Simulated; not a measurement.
# K16F15, r2SCAN: a self-consistent calculation at fixed positions

Program: an electronic-structure code (development build), plane waves with its own PAW datasets. The cell is a crystal's, with a point defect. It was generated, and needn't be a real material.

## Input

Lengths are in Å, energies in eV and positions fractional. Keys for the starting density, mixing and convergence are left out.

```yaml
crystal:
  lattice:
    - [-5.37505347, 5.37505347, 5.37505347]
    - [5.37505347, -5.37505347, 5.37505347]
    - [5.37505347, 5.37505347, -5.37505347]
  atoms:
    - { symbol: K, position: [0.0, 0.0, 0.0], spin: 0.1667 }
    - { symbol: K, position: [0.0, 0.25, 0.75], spin: 0.1667 }
    - { symbol: K, position: [0.0, 0.5, 0.5] }
    - { symbol: K, position: [0.0, 0.75, 0.25] }
    - { symbol: K, position: [0.25, 0.0, 0.75], spin: 0.1667 }
    - { symbol: K, position: [0.25, 0.25, 0.5] }
    - { symbol: K, position: [0.25, 0.5, 0.25], spin: 0.1667 }
    - { symbol: K, position: [0.25, 0.75, 0.0] }
    - { symbol: K, position: [0.5, 0.0, 0.5] }
    - { symbol: K, position: [0.5, 0.25, 0.25], spin: 0.1667 }
    - { symbol: K, position: [0.5, 0.5, 0.0], spin: 0.1667 }
    - { symbol: K, position: [0.5, 0.75, 0.75] }
    - { symbol: K, position: [0.75, 0.0, 0.25] }
    - { symbol: K, position: [0.75, 0.25, 0.0] }
    - { symbol: K, position: [0.75, 0.5, 0.75] }
    - { symbol: K, position: [0.75, 0.75, 0.5] }
    - { symbol: F, position: [0.5, 0.5, 0.5] }
    - { symbol: F, position: [0.5, 0.75, 0.25] }
    - { symbol: F, position: [0.5, 0.0, 0.0] }
    - { symbol: F, position: [0.5, 0.25, 0.75] }
    - { symbol: F, position: [0.75, 0.5, 0.25] }
    - { symbol: F, position: [0.75, 0.75, 0.0] }
    - { symbol: F, position: [0.75, 0.0, 0.75] }
    - { symbol: F, position: [0.75, 0.25, 0.5] }
    - { symbol: F, position: [0.0, 0.5, 0.0] }
    - { symbol: F, position: [0.0, 0.75, 0.75] }
    - { symbol: F, position: [0.0, 0.0, 0.5] }
    - { symbol: F, position: [0.0, 0.25, 0.25] }
    - { symbol: F, position: [0.25, 0.5, 0.75] }
    - { symbol: F, position: [0.25, 0.75, 0.5] }
    - { symbol: F, position: [0.25, 0.0, 0.25] }
kpoints:
  mp_grid: { grid: [3, 3, 3], shift: [0.5, 0.5, 0.5] }
magnetization:
  spin_polarized: true
scf:
  occupations: { method: fermi_dirac }
hamiltonian:
  pseudopotentials: { kind: paw }
  xc: r2scan
basis:
  ecutwfc: 500
```

## Result

- Free energy: -36869.5230 eV per cell, -1189.3395 eV per atom (its zero depends on the PAW datasets)
- Energy extrapolated to zero smearing: -36869.5217 eV per cell
- Valence electrons: 249
- k-points at the start of the run: 4
- Spin: collinear

Electrons near each atom are the smooth valence density's integral over a sphere (radii in Å: K 1.40, F 0.96). The spheres may overlap, only waves up to 11 Å⁻¹ are summed, and the values aren't ionic charges. The spin moments are the program's own, from other spheres that don't overlap.

| Atom | Electrons | Spin moment, μB |
|---|---|---|
| K 1 | 7.86 | 0.02 |
| K 2 | 7.86 | 0.02 |
| K 3 | 7.86 | 0.00 |
| K 4 | 7.86 | 0.00 |
| K 5 | 7.86 | 0.02 |
| K 6 | 7.86 | 0.00 |
| K 7 | 7.86 | 0.02 |
| K 8 | 7.86 | 0.00 |
| K 9 | 7.86 | 0.00 |
| K 10 | 7.86 | 0.02 |
| K 11 | 7.86 | 0.02 |
| K 12 | 7.86 | 0.00 |
| K 13 | 7.86 | 0.00 |
| K 14 | 7.86 | 0.00 |
| K 15 | 7.86 | 0.00 |
| K 16 | 7.86 | 0.00 |
| F 17 | 6.71 | 0.00 |
| F 18 | 6.71 | 0.00 |
| F 19 | 6.71 | 0.00 |
| F 20 | 6.71 | 0.00 |
| F 21 | 6.71 | 0.00 |
| F 22 | 6.71 | 0.00 |
| F 23 | 6.71 | 0.00 |
| F 24 | 6.71 | 0.00 |
| F 25 | 6.71 | 0.00 |
| F 26 | 6.71 | 0.00 |
| F 27 | 6.71 | 0.00 |
| F 28 | 6.71 | 0.00 |
| F 29 | 6.71 | 0.00 |
| F 30 | 6.71 | 0.00 |
| F 31 | 6.71 | 0.00 |

Long-wave Fourier components of the smooth valence density, as its integral over the cell times exp(-iG·r), in electrons:

| h k l | d, Å | Re | Im |
|---|---|---|---|
| 0 0 1 | 7.601 | -6.79 | 0.00 |
| 0 1 0 | 7.601 | 0.00 | 6.79 |
| 0 1 -1 | 7.601 | 0.00 | 6.79 |
| 1 0 0 | 7.601 | 0.00 | 6.79 |
| 1 0 -1 | 7.601 | 0.00 | 6.79 |
| 1 -1 0 | 7.601 | -6.79 | 0.00 |
| 1 1 -1 | 5.375 | 6.57 | 0.00 |
| 1 -1 1 | 5.375 | -6.57 | 0.00 |
| 1 -1 -1 | 5.375 | -6.57 | 0.00 |
| 0 1 1 | 4.389 | 0.00 | 6.30 |
| 0 1 -2 | 4.389 | 0.00 | 6.30 |
| 0 2 -1 | 4.389 | 6.30 | 0.00 |
| 1 0 1 | 4.389 | 0.00 | 6.30 |
| 1 0 -2 | 4.389 | 0.00 | 6.30 |

This state isn't known to be the ground state.
